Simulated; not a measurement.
# H2Br2, BLYP: a self-consistent calculation at fixed positions

Program: an electronic-structure code (development build), plane waves with its own PAW datasets. The cell matches entry 1538548 of the Crystallography Open Database, at 1.028 times its volume per atom.

## Input

Lengths are in Å, energies in eV and positions fractional. Keys for the starting density, mixing and convergence are left out.

```yaml
crystal:
  lattice:
    - [-2.745589, 0.0, 3.088787]
    - [0.0, -5.666814, 0.0]
    - [2.745589, 0.0, 3.088787]
  atoms:
    - { symbol: H, position: [0.925, 0.821, 0.075] }
    - { symbol: H, position: [0.075, 0.321, 0.925] }
    - { symbol: Br, position: [0.75, 0.0, 0.25] }
    - { symbol: Br, position: [0.25, 0.5, 0.75] }
kpoints:
  mp_grid: { grid: [5, 3, 5], shift: [0.0, 0.5, 0.0] }
magnetization:
  spin_polarized: false
scf:
  occupations: { method: fermi_dirac, width: 0.0209 }
  lower_state_search: "off"
hamiltonian:
  pseudopotentials: { kind: paw }
  xc: blyp
basis:
  ecutwfc: 420
```

## Result

- Free energy: -5622.0984 eV per cell, -1405.5246 eV per atom (its zero depends on the PAW datasets)
- Energy extrapolated to zero smearing: -5622.0984 eV per cell
- Valence electrons: 16
- k-points at the start of the run: 18
- Spin: not polarised

Electrons near each atom are the smooth valence density's integral over a sphere (radii in Å: H 0.66, Br 1.40). The spheres may overlap, only waves up to 11 Å⁻¹ are summed, and the values aren't ionic charges.

| Atom | Electrons |
|---|---|
| H 1 | 0.73 |
| H 2 | 0.73 |
| Br 3 | 6.22 |
| Br 4 | 6.22 |

Long-wave Fourier components of the smooth valence density, as its integral over the cell times exp(-iG·r), in electrons:

| h k l | d, Å | Re | Im |
|---|---|---|---|
| 0 0 1 | 4.104 | 1.30 | 0.00 |
| 1 0 0 | 4.104 | 1.30 | 0.00 |
| 0 1 1 | 3.324 | 0.55 | -7.01 |
| 0 1 -1 | 3.324 | -0.55 | 7.01 |
| 1 1 0 | 3.324 | -0.55 | 7.01 |
| 1 -1 0 | 3.324 | 0.55 | 7.01 |
| 1 0 1 | 3.089 | 6.95 | 0.00 |
| 0 2 0 | 2.833 | 4.54 | 0.96 |
| 1 0 -1 | 2.746 | -4.22 | 0.00 |
| 1 1 -1 | 2.471 | -0.54 | 0.42 |
| 1 -1 -1 | 2.471 | 0.54 | 0.42 |
| 0 2 1 | 2.332 | -0.49 | 0.49 |
| 0 2 -1 | 2.332 | -0.49 | 0.49 |
| 1 2 0 | 2.332 | -0.49 | 0.49 |

This state isn't known to be the ground state.
